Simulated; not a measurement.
# Na2N4P2, r2SCAN: a self-consistent calculation at fixed positions

Program: an electronic-structure code (development build), plane waves with its own PAW datasets. The cell is a known structure type with other elements put in, at an estimated volume, with no exact symmetry. It was generated, and needn't be a real material.

## Input

Lengths are in Å, energies in eV and positions fractional. Keys for the starting density, mixing and convergence are left out.

```yaml
crystal:
  lattice:
    - [-2.45696684, 2.4350511, 3.43954351]
    - [2.4260537, -2.4291864, 3.41333043]
    - [2.46054779, 2.43276735, -3.43536354]
  atoms:
    - { symbol: Na, position: [0.501039, 0.514369, 0.003415] }
    - { symbol: Na, position: [0.23982, 0.745138, 0.483466] }
    - { symbol: "N", position: [0.374004, 0.252498, 0.373009] }
    - { symbol: "N", position: [0.7538, 0.132321, 0.137004] }
    - { symbol: "N", position: [0.883353, 0.004094, 0.637189] }
    - { symbol: "N", position: [0.997395, 0.612473, 0.883115] }
    - { symbol: P, position: [0.012888, 0.020417, 0.026652] }
    - { symbol: P, position: [0.745842, 0.245659, 0.48916] }
kpoints:
  mp_grid: { grid: [5, 5, 5], shift: [0.0, 0.0, 0.0] }
magnetization:
  spin_polarized: false
scf:
  occupations: { method: fermi_dirac }
  lower_state_search: "off"
hamiltonian:
  pseudopotentials: { kind: paw }
  xc: r2scan
basis:
  ecutwfc: 500
```

## Result

- Free energy: -6040.5667 eV per cell, -755.0708 eV per atom (its zero depends on the PAW datasets)
- Energy extrapolated to zero smearing: -6040.5667 eV per cell
- Valence electrons: 48
- k-points at the start of the run: 63
- Spin: not polarised

Electrons near each atom are the smooth valence density's integral over a sphere (radii in Å: Na 1.40, N 1.02, P 1.39). The spheres may overlap, only waves up to 11 Å⁻¹ are summed, and the values aren't ionic charges.

| Atom | Electrons |
|---|---|
| Na 1 | 8.54 |
| Na 2 | 8.57 |
| N 3 | 5.57 |
| N 4 | 5.54 |
| N 5 | 5.41 |
| N 6 | 5.37 |
| P 7 | 8.02 |
| P 8 | 8.25 |

Long-wave Fourier components of the smooth valence density, as the integral over the cell of the density times exp(-iG·r), in electrons:

| h k l | d, Å | Re | Im |
|---|---|---|---|
| 1 0 -1 | 3.996 | -0.35 | 0.77 |
| 1 0 0 | 3.972 | 0.01 | -0.96 |
| 0 1 -1 | 3.965 | -1.48 | -0.24 |
| 0 1 0 | 3.962 | -1.32 | 0.60 |
| 0 0 1 | 3.451 | 0.19 | -1.52 |
| 1 -1 0 | 3.446 | -0.12 | 0.55 |
| 1 1 -1 | 3.426 | -0.71 | -0.56 |
| 1 -1 -1 | 2.443 | 8.02 | 0.11 |
| 2 0 -1 | 2.439 | 13.9 | -8.13 |
| 1 1 -2 | 2.438 | 13.1 | 7.32 |
| 1 -1 1 | 2.434 | 7.70 | 1.38 |
| 1 1 0 | 2.425 | 13.8 | 7.61 |
| 0 2 -1 | 2.421 | 14.1 | -10.2 |
| 1 0 -2 | 2.086 | -11.3 | -4.51 |

This state isn't known to be the ground state.
